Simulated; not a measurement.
# Pt10Sr2, r2SCAN: a self-consistent calculation at fixed positions

Program: an electronic-structure code (development build), plane waves with its own PAW datasets. The cell is a slab in vacuum. It was generated, and needn't be a real material.

## Input

Lengths are in Å, energies in eV and positions fractional. Keys for the starting density, mixing and convergence are left out.

```yaml
crystal:
  lattice:
    - [4.369608, 0.0, 0.0]
    - [-0.086999, 5.453807, 0.0]
    - [0.0, 0.0, 17.704321]
  atoms:
    - { symbol: Pt, position: [0.510462, 0.0197, 0.21613] }
    - { symbol: Pt, position: [0.519954, 0.493561, 0.479038] }
    - { symbol: Pt, position: [0.497575, 0.306516, 0.085292] }
    - { symbol: Pt, position: [0.512718, 0.763526, 0.349469] }
    - { symbol: Pt, position: [0.518083, 0.820262, 0.090053] }
    - { symbol: Pt, position: [0.512327, 0.259115, 0.348285] }
    - { symbol: Pt, position: [0.018216, 0.04636, 0.134882] }
    - { symbol: Pt, position: [0.017363, 0.491423, 0.389536] }
    - { symbol: Pt, position: [0.007401, 0.577099, 0.046115] }
    - { symbol: Pt, position: [0.017352, 0.016783, 0.304257] }
    - { symbol: Sr, position: [0.00843, 0.547924, 0.215507] }
    - { symbol: Sr, position: [0.003278, 0.978527, 0.478098] }
kpoints:
  mp_grid: { grid: [4, 4, 1], shift: [0.5, 0.0, 0.0] }
magnetization:
  spin_polarized: false
scf:
  occupations: { method: fermi_dirac, width: 0.0717 }
  lower_state_search: "off"
hamiltonian:
  pseudopotentials: { kind: paw }
  xc: r2scan
basis:
  ecutwfc: 500
```

## Result

- Free energy: -132479.7457 eV per cell, -11039.9788 eV per atom (its zero depends on the PAW datasets)
- Energy extrapolated to zero smearing: -132479.6402 eV per cell
- Valence electrons: 200
- k-points at the start of the run: 8
- Spin: not polarised

Electrons near each atom are the smooth valence density's integral over a sphere (radii in Å: Pt 1.40, Sr 1.40). The spheres may overlap, only waves up to 11 Å⁻¹ are summed, and the values aren't ionic charges.

| Atom | Electrons |
|---|---|
| Pt 1 | 17.21 |
| Pt 2 | 16.96 |
| Pt 3 | 16.95 |
| Pt 4 | 17.09 |
| Pt 5 | 17.12 |
| Pt 6 | 17.17 |
| Pt 7 | 17.12 |
| Pt 8 | 17.11 |
| Pt 9 | 16.87 |
| Pt 10 | 17.15 |
| Sr 11 | 8.11 |
| Sr 12 | 8.01 |

Long-wave Fourier components of the smooth valence density, as its integral over the cell times exp(-iG·r), in electrons:

| h k l | d, Å | Re | Im |
|---|---|---|---|
| 0 0 1 | 17.704 | -2.53 | -124 |
| 0 0 2 | 8.852 | 7.82 | -0.55 |
| 0 0 3 | 5.901 | 9.95 | -57.0 |
| 0 1 0 | 5.454 | 2.51 | 0.46 |
| 0 1 1 | 5.212 | 10.8 | -15.5 |
| 0 1 -1 | 5.212 | 16.5 | 23.4 |
| 0 1 2 | 4.643 | -39.5 | -11.0 |
| 0 1 -2 | 4.643 | -41.8 | 23.9 |
| 0 0 4 | 4.426 | -25.9 | -31.6 |
| 1 0 0 | 4.369 | -14.8 | 0.47 |
| 1 0 1 | 4.242 | 5.09 | 7.14 |
| 1 0 -1 | 4.242 | 6.09 | -10.4 |
| 0 1 3 | 4.005 | -8.43 | 32.0 |
| 0 1 -3 | 4.005 | -13.4 | -23.9 |

This state isn't known to be the ground state.
